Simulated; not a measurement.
# Ni3Si4Yb2, r2SCAN: a self-consistent calculation at fixed positions

Program: an electronic-structure code (development build), plane waves with its own PAW datasets. The cell is a crystal's, with a point defect. It was generated, and needn't be a real material.

## Input

Lengths are in Å, energies in eV and positions fractional. Keys for the starting density, mixing and convergence are left out.

```yaml
crystal:
  lattice:
    - [-1.819401, 1.896372, 4.65134]
    - [3.746509, 0.028007, 0.032674]
    - [1.875414, 5.847135, -4.693159]
  atoms:
    - { symbol: Ni, position: [0.634703, 0.242343, 0.121583] }
    - { symbol: Ni, position: [0.390964, 0.819615, 0.846592] }
    - { symbol: Ni, position: [0.842762, 0.742093, 0.361153] }
    - { symbol: Si, position: [0.045433, 0.355925, 0.333218] }
    - { symbol: Si, position: [0.577551, 0.380276, 0.824475] }
    - { symbol: Si, position: [0.442498, 0.639108, 0.200248] }
    - { symbol: Si, position: [0.934893, 0.696668, 0.672949] }
    - { symbol: Yb, position: [0.000693, 0.009079, 0.990324] }
    - { symbol: Yb, position: [0.47561, 0.056676, 0.507439] }
kpoints:
  mp_grid: { grid: [4, 5, 3], shift: [0.5, 0.5, 0.5] }
magnetization:
  spin_polarized: false
scf:
  occupations: { method: fermi_dirac }
  lower_state_search: standard
hamiltonian:
  pseudopotentials: { kind: paw }
  xc: r2scan
basis:
  ecutwfc: 500
```

## Result

- Free energy: -47708.2735 eV per cell, -5300.9193 eV per atom (its zero depends on the PAW datasets)
- Energy extrapolated to zero smearing: -47708.1134 eV per cell
- Valence electrons: 118
- k-points at the start of the run: 30
- Spin: not polarised

Electrons near each atom are the smooth valence density's integral over a sphere (radii in Å: Ni 1.38, Si 1.40, Yb 1.40). The spheres may overlap, only waves up to 11 Å⁻¹ are summed, and the values aren't ionic charges.

| Atom | Electrons |
|---|---|
| Ni 1 | 18.36 |
| Ni 2 | 18.28 |
| Ni 3 | 18.55 |
| Si 4 | 3.90 |
| Si 5 | 4.25 |
| Si 6 | 4.07 |
| Si 7 | 3.53 |
| Yb 8 | 22.16 |
| Yb 9 | 22.21 |

Long-wave Fourier components of the smooth valence density, as its integral over the cell times exp(-iG·r), in electrons:

| h k l | d, Å | Re | Im |
|---|---|---|---|
| 0 0 1 | 7.182 | 10.4 | -8.58 |
| 1 0 0 | 4.831 | -13.8 | 12.7 |
| 1 0 -1 | 4.677 | -7.92 | 6.53 |
| 0 0 2 | 3.591 | 24.7 | 14.6 |
| 1 0 1 | 3.563 | 37.0 | -10.9 |
| 0 1 0 | 3.498 | 37.1 | 6.33 |
| 1 -1 -1 | 3.457 | 23.0 | 22.9 |
| 1 0 -2 | 3.384 | -4.44 | -11.8 |
| 0 1 1 | 3.344 | -4.11 | -0.02 |
| 1 -1 0 | 3.288 | -9.81 | -18.8 |
| 0 1 -1 | 2.978 | 14.1 | -13.7 |
| 1 -1 -2 | 2.966 | 10.8 | -21.2 |
| 0 1 2 | 2.712 | -6.29 | -9.37 |
| 1 -1 1 | 2.672 | -4.95 | 0.32 |

This state isn't known to be the ground state.
